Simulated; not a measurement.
# PrTl2, PBEsol: a self-consistent calculation at fixed positions

Program: an electronic-structure code (development build), plane waves with its own PAW datasets. The cell is a known structure type with other elements put in, at an estimated volume. It was generated, and needn't be a real material.

## Input

Lengths are in Å, energies in eV and positions fractional. Keys for the starting density, mixing and convergence are left out.

```yaml
crystal:
  lattice:
    - [0.0, 3.8701, 3.8701]
    - [3.8701, 0.0, 3.8701]
    - [3.8701, 3.8701, 0.0]
  atoms:
    - { symbol: Pr, position: [0.0, 0.0, 0.0] }
    - { symbol: Tl, position: [0.25, 0.25, 0.25] }
    - { symbol: Tl, position: [0.75, 0.75, 0.75] }
kpoints:
  mp_grid: { grid: [4, 4, 4], shift: [0.0, 0.0, 0.0] }
magnetization:
  spin_polarized: false
scf:
  occupations: { method: gaussian, width: 0.0512 }
  lower_state_search: "off"
hamiltonian:
  pseudopotentials: { kind: paw }
  xc: pbesol
basis:
  ecutwfc: 420
```

## Result

- Free energy: -29431.6003 eV per cell, -9810.5334 eV per atom (its zero depends on the PAW datasets)
- Energy extrapolated to zero smearing: -29431.5802 eV per cell
- Valence electrons: 39
- k-points at the start of the run: 8
- Spin: not polarised

Electrons near each atom are the smooth valence density's integral over a sphere (radii in Å: Pr 1.40, Tl 1.40). The spheres may overlap, only waves up to 11 Å⁻¹ are summed, and the values aren't ionic charges.

| Atom | Electrons |
|---|---|
| Pr 1 | 10.36 |
| Tl 2 | 11.27 |
| Tl 3 | 11.27 |

Long-wave Fourier components of the smooth valence density, as its integral over the cell times exp(-iG·r), in electrons:

| h k l | d, Å | Re | Im |
|---|---|---|---|
| 0 1 0 | 4.469 | 8.37 | 0.00 |
| 1 0 0 | 4.469 | 8.37 | 0.00 |
| 0 0 1 | 4.469 | 8.37 | 0.00 |
| 1 1 1 | 4.469 | 8.37 | 0.00 |
| 1 1 0 | 3.870 | -9.85 | 0.00 |
| 0 1 1 | 3.870 | -9.85 | 0.00 |
| 1 0 1 | 3.870 | -9.85 | 0.00 |
| 0 1 -1 | 2.737 | 17.2 | 0.00 |
| 1 0 -1 | 2.737 | 17.2 | 0.00 |
| 1 2 1 | 2.737 | 17.2 | 0.00 |
| 1 -1 0 | 2.737 | 17.2 | 0.00 |
| 2 1 1 | 2.737 | 17.2 | 0.00 |
| 1 1 2 | 2.737 | 17.2 | 0.00 |
| 0 2 1 | 2.334 | 3.64 | 0.00 |

This state isn't known to be the ground state.
